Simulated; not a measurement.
# N6V2B2, PBEsol: a self-consistent calculation at fixed positions

Program: an electronic-structure code (development build), plane waves with its own PAW datasets. The cell is a known structure type with other elements put in, at an estimated volume. It was generated, and needn't be a real material.

## Input

Lengths are in Å, energies in eV and positions fractional. Keys for the starting density, mixing and convergence are left out.

```yaml
crystal:
  lattice:
    - [2.349123, 4.068796, 0.0]
    - [-2.349123, 4.068796, 0.0]
    - [-2.349123, 1.356262, 4.917813]
  atoms:
    - { symbol: "N", position: [0.9497, 0.5, 0.75] }
    - { symbol: "N", position: [0.5503, 0.1997, 0.75] }
    - { symbol: "N", position: [0.25, 0.8003, 0.75] }
    - { symbol: "N", position: [0.0503, 0.5, 0.25] }
    - { symbol: "N", position: [0.4497, 0.8003, 0.25] }
    - { symbol: "N", position: [0.75, 0.1997, 0.25] }
    - { symbol: V, position: [0.0, 0.0, 0.0] }
    - { symbol: V, position: [0.5, 0.0, 0.5] }
    - { symbol: B, position: [0.25, 0.5, 0.75] }
    - { symbol: B, position: [0.75, 0.5, 0.25] }
kpoints:
  mp_grid: { grid: [5, 5, 4], shift: [0.0, 0.0, 0.0] }
magnetization:
  spin_polarized: false
scf:
  occupations: { method: fermi_dirac }
  lower_state_search: "off"
hamiltonian:
  pseudopotentials: { kind: paw }
  xc: pbesol
basis:
  ecutwfc: 420
```

## Result

- Free energy: -8348.0085 eV per cell, -834.8009 eV per atom (its zero depends on the PAW datasets)
- Energy extrapolated to zero smearing: -8347.9000 eV per cell
- Valence electrons: 62
- k-points at the start of the run: 33
- Spin: not polarised

Electrons near each atom are the smooth valence density's integral over a sphere (radii in Å: N 1.02, V 1.40, B 1.15). The spheres may overlap, only waves up to 11 Å⁻¹ are summed, and the values aren't ionic charges.

| Atom | Electrons |
|---|---|
| N 1 | 4.97 |
| N 2 | 4.97 |
| N 3 | 4.97 |
| N 4 | 4.97 |
| N 5 | 4.97 |
| N 6 | 4.97 |
| V 7 | 12.61 |
| V 8 | 12.61 |
| B 9 | 4.78 |
| B 10 | 4.78 |

Long-wave Fourier components of the smooth valence density, as its integral over the cell times exp(-iG·r), in electrons:

| h k l | d, Å | Re | Im |
|---|---|---|---|
| 1 0 -1 | 3.563 | 12.2 | 0.00 |
| 0 1 0 | 3.563 | 12.2 | 0.00 |
| 1 1 1 | 3.563 | 12.2 | 0.00 |
| 0 1 2 | 2.733 | 19.7 | 0.00 |
| 1 0 1 | 2.733 | 19.7 | 0.00 |
| 1 1 -1 | 2.733 | 19.7 | 0.00 |
| 0 0 2 | 2.459 | -4.80 | 0.00 |
| 1 -1 -1 | 2.349 | 7.45 | 0.00 |
| 2 1 0 | 2.349 | 7.45 | 0.00 |
| 1 2 1 | 2.349 | 7.45 | 0.00 |
| 1 -1 0 | 2.120 | -11.3 | 0.00 |
| 1 -1 -2 | 2.120 | 11.3 | 0.00 |
| 2 1 -1 | 2.120 | -11.3 | 0.00 |
| 1 2 0 | 2.120 | 11.3 | 0.00 |

This state isn't known to be the ground state.
